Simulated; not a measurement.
# LuN, a composed functional: a self-consistent calculation at fixed positions

Program: an electronic-structure code (development build), plane waves with its own PAW datasets. The cell is a known structure type with other elements put in, at an estimated volume. It was generated, and needn't be a real material.

## Input

Lengths are in Å, energies in eV and positions fractional. Keys for the starting density, mixing and convergence are left out.

```yaml
crystal:
  lattice:
    - [0.0, 2.361331, 2.361331]
    - [2.361331, 0.0, 2.361331]
    - [2.361331, 2.361331, 0.0]
  atoms:
    - { symbol: Lu, position: [0.5, 0.5, 0.5] }
    - { symbol: "N", position: [0.0, 0.0, 0.0] }
kpoints:
  mp_grid: { grid: [7, 7, 7], shift: [0.0, 0.0, 0.0] }
magnetization:
  spin_polarized: false
scf:
  occupations: { method: methfessel_paxton, width: 0.0148 }
  lower_state_search: "off"
hamiltonian:
  pseudopotentials: { kind: paw }
  xc: { exchange: r2scan, correlation: pbesol }
basis:
  ecutwfc: 500
```

## Result

- Free energy: -15145.7646 eV per cell, -7572.8823 eV per atom (its zero depends on the PAW datasets)
- Energy extrapolated to zero smearing: -15145.7646 eV per cell
- Valence electrons: 30
- k-points at the start of the run: 20
- Spin: not polarised

Electrons near each atom are the smooth valence density's integral over a sphere (radii in Å: Lu 1.40, N 1.02). The spheres may overlap, only waves up to 11 Å⁻¹ are summed, and the values aren't ionic charges.

| Atom | Electrons |
|---|---|
| Lu 1 | 23.15 |
| N 2 | 4.98 |

Long-wave Fourier components of the smooth valence density, as its integral over the cell times exp(-iG·r), in electrons:

| h k l | d, Å | Re | Im |
|---|---|---|---|
| 0 0 1 | 2.727 | -13.0 | 0.00 |
| 0 1 0 | 2.727 | -13.0 | 0.00 |
| 1 0 0 | 2.727 | -13.0 | 0.00 |
| 1 1 1 | 2.727 | -13.0 | 0.00 |
| 0 1 1 | 2.361 | 17.4 | 0.00 |
| 1 0 1 | 2.361 | 17.4 | 0.00 |
| 1 1 0 | 2.361 | 17.4 | 0.00 |
| 0 1 -1 | 1.670 | 11.4 | 0.00 |
| 1 0 -1 | 1.670 | 11.4 | 0.00 |
| 1 1 2 | 1.670 | 11.4 | 0.00 |
| 1 -1 0 | 1.670 | 11.4 | 0.00 |
| 1 2 1 | 1.670 | 11.4 | 0.00 |
| 2 1 1 | 1.670 | 11.4 | 0.00 |
| 1 1 -1 | 1.424 | -7.02 | 0.00 |

This state isn't known to be the ground state.
